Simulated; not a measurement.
# Sn2Au2Mg2ErS, a composed functional: a self-consistent calculation at fixed positions

Program: an electronic-structure code (development build), plane waves with its own PAW datasets. The cell is a stack of two films. It was generated, and needn't be a real material.

## Input

Lengths are in Å, energies in eV and positions fractional. Keys for the starting density, mixing and convergence are left out.

```yaml
crystal:
  lattice:
    - [4.115248, 0.003947, -0.008341]
    - [2.054206, -3.575035, -0.017116]
    - [-0.024271, 0.0435, 12.004073]
  atoms:
    - { symbol: Sn, position: [0.109625, 0.465062, 0.085006] }
    - { symbol: Sn, position: [0.426377, 0.799853, 0.432339] }
    - { symbol: Au, position: [0.42955, 0.800087, 0.1722] }
    - { symbol: Au, position: [0.748741, 0.156263, 0.544739] }
    - { symbol: Mg, position: [0.795533, 0.129878, 0.264858] }
    - { symbol: Mg, position: [0.118286, 0.474029, 0.616432] }
    - { symbol: Er, position: [0.326849, 0.85613, 0.920385] }
    - { symbol: S, position: [0.675845, 0.163177, 0.82197] }
kpoints:
  mp_grid: { grid: [5, 5, 2], shift: [0.0, 0.5, 0.5] }
magnetization:
  spin_polarized: true
scf:
  occupations: { method: fermi_dirac }
hamiltonian:
  pseudopotentials: { kind: paw }
  xc: { exchange: r2scan, correlation: pbesol }
basis:
  ecutwfc: 500
```

## Result

- Free energy: -55330.9511 eV per cell, -6916.3689 eV per atom (its zero depends on the PAW datasets)
- Energy extrapolated to zero smearing: -55330.8761 eV per cell
- Valence electrons: 114
- k-points at the start of the run: 25
- Spin: collinear
- Total spin moment of the cell: about 2.9 μB

Electrons near each atom are the smooth valence density's integral over a sphere (radii in Å: Sn 1.40, Au 1.40, Mg 1.40, Er 1.40, S 1.32). The spheres may overlap, only waves up to 11 Å⁻¹ are summed, and the values aren't ionic charges. The spin moments are the program's own, from other spheres that don't overlap.

| Atom | Electrons | Spin moment, μB |
|---|---|---|
| Sn 1 | 12.60 | 0.00 |
| Sn 2 | 12.31 | 0.00 |
| Au 3 | 18.25 | 0.00 |
| Au 4 | 18.14 | 0.00 |
| Mg 5 | 9.07 | 0.00 |
| Mg 6 | 9.10 | 0.00 |
| Er 7 | 19.89 | 2.87 |
| S 8 | 5.44 | -0.01 |

Long-wave Fourier components of the smooth valence density, as its integral over the cell times exp(-iG·r), in electrons:

| h k l | d, Å | Re | Im |
|---|---|---|---|
| 0 0 1 | 12.004 | 3.33 | -11.4 |
| 0 0 2 | 6.002 | 18.1 | -11.4 |
| 0 0 3 | 4.001 | -22.9 | 22.8 |
| 0 1 0 | 3.577 | 14.7 | 11.2 |
| 1 0 0 | 3.570 | -14.6 | -11.3 |
| 1 1 0 | 3.564 | 14.6 | -14.7 |
| 0 1 -1 | 3.435 | -9.70 | 19.6 |
| 1 1 -1 | 3.423 | 2.69 | -14.9 |
| 1 0 1 | 3.422 | -2.01 | -17.3 |
| 1 0 -1 | 3.422 | -4.50 | -31.0 |
| 0 1 1 | 3.421 | 7.53 | 15.6 |
| 1 1 1 | 3.410 | -17.5 | -17.0 |
| 0 1 -2 | 3.083 | 11.0 | -16.9 |
| 1 1 -2 | 3.074 | -15.8 | -16.8 |

This state isn't known to be the ground state. An open f shell has many self-consistent states, and a run often ends in a higher one.
